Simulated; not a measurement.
# P2Li6, PBE: a self-consistent calculation at fixed positions

Program: an electronic-structure code (development build), plane waves with its own PAW datasets. The cell is strained, with displaced atoms. It was generated, and needn't be a real material.

## Input

Lengths are in Å, energies in eV and positions fractional. Keys for the starting density, mixing and convergence are left out.

```yaml
crystal:
  lattice:
    - [2.134174, 3.785352, -0.009254]
    - [-2.201007, 3.823938, -0.002789]
    - [-0.011491, -0.012358, 7.702954]
  atoms:
    - { symbol: P, position: [0.317945, 0.393319, 0.23494] }
    - { symbol: P, position: [0.651446, 0.666444, 0.731477] }
    - { symbol: Li, position: [0.047712, 0.945141, 0.258278] }
    - { symbol: Li, position: [0.986817, 0.003197, 0.740207] }
    - { symbol: Li, position: [0.371229, 0.340063, 0.571855] }
    - { symbol: Li, position: [0.549743, 0.73605, 0.082882] }
    - { symbol: Li, position: [0.31037, 0.358496, 0.909811] }
    - { symbol: Li, position: [0.645473, 0.653312, 0.412479] }
kpoints:
  mp_grid: { grid: [5, 5, 3], shift: [0.5, 0.5, 0.0] }
magnetization:
  spin_polarized: false
scf:
  occupations: { method: fermi_dirac }
  lower_state_search: "off"
hamiltonian:
  pseudopotentials: { kind: paw }
  xc: pbe
basis:
  ecutwfc: 420
```

## Result

- Free energy: -2744.4027 eV per cell, -343.0503 eV per atom (its zero depends on the PAW datasets)
- Energy extrapolated to zero smearing: -2744.4021 eV per cell
- Valence electrons: 28
- k-points at the start of the run: 38
- Spin: not polarised

Electrons near each atom are the smooth valence density's integral over a sphere (radii in Å: P 1.39, Li 1.40). The spheres may overlap, only waves up to 11 Å⁻¹ are summed, and the values aren't ionic charges.

| Atom | Electrons |
|---|---|
| P 1 | 4.50 |
| P 2 | 4.44 |
| Li 3 | 3.02 |
| Li 4 | 2.83 |
| Li 5 | 2.71 |
| Li 6 | 2.72 |
| Li 7 | 2.68 |
| Li 8 | 2.77 |

Long-wave Fourier components of the smooth valence density, as its integral over the cell times exp(-iG·r), in electrons:

| h k l | d, Å | Re | Im |
|---|---|---|---|
| 0 0 1 | 7.703 | -0.52 | -0.14 |
| 0 0 2 | 3.851 | -5.70 | -0.98 |
| 1 1 0 | 3.804 | -0.28 | 0.25 |
| 0 1 0 | 3.795 | -3.48 | 1.81 |
| 1 0 0 | 3.738 | -4.18 | -1.87 |
| 1 1 -1 | 3.415 | -1.17 | 0.76 |
| 1 1 1 | 3.406 | 0.32 | -0.48 |
| 0 1 1 | 3.406 | 1.08 | 0.48 |
| 0 1 -1 | 3.403 | -0.15 | -0.26 |
| 1 0 -1 | 3.369 | 1.89 | -1.73 |
| 1 0 1 | 3.357 | -2.13 | -1.17 |
| 1 1 -2 | 2.711 | -3.67 | 0.23 |
| 0 1 2 | 2.705 | -2.94 | -1.58 |
| 1 1 2 | 2.702 | -3.82 | -0.65 |

This state isn't known to be the ground state.
